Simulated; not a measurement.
# Bi4S4Br4, r2SCAN: a self-consistent calculation at fixed positions

Program: an electronic-structure code (development build), plane waves with its own PAW datasets. The cell is strained, with displaced atoms. It was generated, and needn't be a real material.

## Input

Lengths are in Å, energies in eV and positions fractional. Keys for the starting density, mixing and convergence are left out.

```yaml
crystal:
  lattice:
    - [7.917793, 0.067999, 0.045724]
    - [0.082243, 9.586667, -0.034829]
    - [0.022862, -0.014399, 4.021394]
  atoms:
    - { symbol: Bi, position: [0.166027, 0.154347, 0.272133] }
    - { symbol: Bi, position: [0.857666, 0.864881, 0.730881] }
    - { symbol: Bi, position: [0.654155, 0.353676, 0.264744] }
    - { symbol: Bi, position: [0.355587, 0.649647, 0.760323] }
    - { symbol: S, position: [0.788555, 0.033124, 0.203306] }
    - { symbol: S, position: [0.20688, 0.95323, 0.749641] }
    - { symbol: S, position: [0.309098, 0.456796, 0.211515] }
    - { symbol: S, position: [0.683544, 0.545238, 0.754681] }
    - { symbol: Br, position: [0.466077, 0.813093, 0.237763] }
    - { symbol: Br, position: [0.512555, 0.17261, 0.750671] }
    - { symbol: Br, position: [0.987102, 0.677, 0.284111] }
    - { symbol: Br, position: [0.019329, 0.337056, 0.75529] }
kpoints:
  mp_grid: { grid: [3, 2, 5], shift: [0.5, 0.5, 0.0] }
magnetization:
  spin_polarized: false
scf:
  occupations: { method: methfessel_paxton, width: 0.0756 }
  lower_state_search: "off"
hamiltonian:
  pseudopotentials: { kind: paw }
  xc: r2scan
basis:
  ecutwfc: 500
```

## Result

- Free energy: -64443.5781 eV per cell, -5370.2982 eV per atom (its zero depends on the PAW datasets)
- Energy extrapolated to zero smearing: -64443.5781 eV per cell
- Valence electrons: 112
- k-points at the start of the run: 15
- Spin: not polarised

Electrons near each atom are the smooth valence density's integral over a sphere (radii in Å: Bi 1.40, S 1.32, Br 1.40). The spheres may overlap, only waves up to 11 Å⁻¹ are summed, and the values aren't ionic charges.

| Atom | Electrons |
|---|---|
| Bi 1 | 12.53 |
| Bi 2 | 12.66 |
| Bi 3 | 12.59 |
| Bi 4 | 12.68 |
| S 5 | 5.30 |
| S 6 | 5.23 |
| S 7 | 5.27 |
| S 8 | 5.26 |
| Br 9 | 6.20 |
| Br 10 | 6.12 |
| Br 11 | 6.15 |
| Br 12 | 6.10 |

Long-wave Fourier components of the smooth valence density, as its integral over the cell times exp(-iG·r), in electrons:

| h k l | d, Å | Re | Im |
|---|---|---|---|
| 0 1 0 | 9.585 | -0.25 | 0.24 |
| 1 0 0 | 7.917 | -1.97 | -1.76 |
| 1 1 0 | 6.156 | 13.6 | 0.44 |
| 1 -1 0 | 6.053 | 13.0 | -0.27 |
| 0 2 0 | 4.793 | -8.13 | 1.25 |
| 1 2 0 | 4.132 | -21.8 | 6.29 |
| 1 -2 0 | 4.069 | 23.1 | -0.12 |
| 0 0 1 | 4.021 | -1.16 | 0.39 |
| 2 0 0 | 3.958 | -8.55 | 1.79 |
| 0 1 -1 | 3.718 | 18.7 | -0.63 |
| 0 1 1 | 3.698 | -20.2 | 1.36 |
| 2 1 0 | 3.681 | -31.4 | 5.00 |
| 2 -1 0 | 3.637 | 26.6 | -1.04 |
| 1 0 1 | 3.602 | -2.56 | -0.16 |

This state isn't known to be the ground state.
